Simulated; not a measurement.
# Os2La2Si2, revPBE with spin-orbit coupling: a self-consistent calculation at fixed positions

Program: an electronic-structure code (development build), plane waves with its own PAW datasets. The cell is a known structure type with other elements put in, then strained and with its atoms displaced. It was generated, and needn't be a real material.

## Input

Lengths are in Å, energies in eV and positions fractional. Keys for the starting density, mixing and convergence are left out.

```yaml
crystal:
  lattice:
    - [4.300697, 0.068914, -0.02918]
    - [0.068914, 4.355826, 0.002292]
    - [-0.048898, 0.003841, 6.99516]
  atoms:
    - { symbol: Os, position: [0.005287, 0.038765, 0.95716], spin: 2, spin_axis: [-0.27626, -0.32025, -0.90616] }
    - { symbol: Os, position: [0.531, 0.495045, 0.033009], spin: 2, spin_axis: [-0.27626, -0.32025, -0.90616] }
    - { symbol: La, position: [0.023569, 0.504574, 0.34122] }
    - { symbol: La, position: [0.459857, 0.051282, 0.654802] }
    - { symbol: Si, position: [0.996638, 0.502234, 0.810983] }
    - { symbol: Si, position: [0.486561, 0.010173, 0.169559] }
kpoints:
  mp_grid: { grid: [4, 4, 3], shift: [0.0, 0.0, 0.0] }
magnetization:
  noncollinear: true
  spin_orbit: true
scf:
  occupations: { method: fermi_dirac, width: 0.0135 }
hamiltonian:
  pseudopotentials: { kind: paw_fr }
  xc: revpbe
basis:
  ecutwfc: 420
```

## Result

- Free energy: -36649.2250 eV per cell, -6108.2042 eV per atom (its zero depends on the PAW datasets)
- Energy extrapolated to zero smearing: -36649.2233 eV per cell
- Valence electrons: 62
- k-points at the start of the run: 48
- Spin: spinor wavefunctions
- Total spin moment of the cell: about (0.0, 0.0, -0.1) μB

Electrons near each atom are the smooth valence density's integral over a sphere (radii in Å: Os 1.40, La 1.40, Si 1.40). The spheres may overlap, only waves up to 11 Å⁻¹ are summed, and the values aren't ionic charges. The spin moments are the program's own, under a smooth weight round each atom that overlaps its neighbours', so an atom can show some of a neighbour's spin and they needn't add up to the total.

| Atom | Electrons | Spin moment (x, y, z), μB |
|---|---|---|
| Os 1 | 14.97 | 0.00, 0.00, -0.01 |
| Os 2 | 14.93 | 0.00, 0.00, -0.01 |
| La 3 | 8.28 | 0.00, 0.00, -0.01 |
| La 4 | 8.32 | 0.00, 0.00, -0.01 |
| Si 5 | 3.77 | 0.00, 0.00, 0.00 |
| Si 6 | 3.75 | 0.00, 0.00, 0.00 |

Long-wave Fourier components of the smooth valence density, as its integral over the cell times exp(-iG·r), in electrons:

| h k l | d, Å | Re | Im |
|---|---|---|---|
| 0 0 1 | 6.995 | 20.8 | 0.91 |
| 0 1 0 | 4.354 | -0.70 | -5.35 |
| 1 0 0 | 4.299 | 0.37 | -0.82 |
| 0 1 1 | 3.699 | 1.87 | 8.79 |
| 0 1 -1 | 3.694 | -2.34 | -12.9 |
| 1 0 -1 | 3.685 | -0.94 | 3.41 |
| 1 0 1 | 3.640 | 0.72 | 2.31 |
| 0 0 2 | 3.497 | 12.3 | 0.78 |
| 1 1 0 | 3.109 | 7.52 | -3.19 |
| 1 -1 0 | 3.011 | 8.26 | -2.06 |
| 1 1 -1 | 2.850 | 18.9 | -4.58 |
| 1 1 1 | 2.832 | 20.0 | -3.75 |
| 1 -1 -1 | 2.777 | 17.7 | -0.34 |
| 1 -1 1 | 2.755 | 19.4 | 1.50 |

This state isn't known to be the ground state.
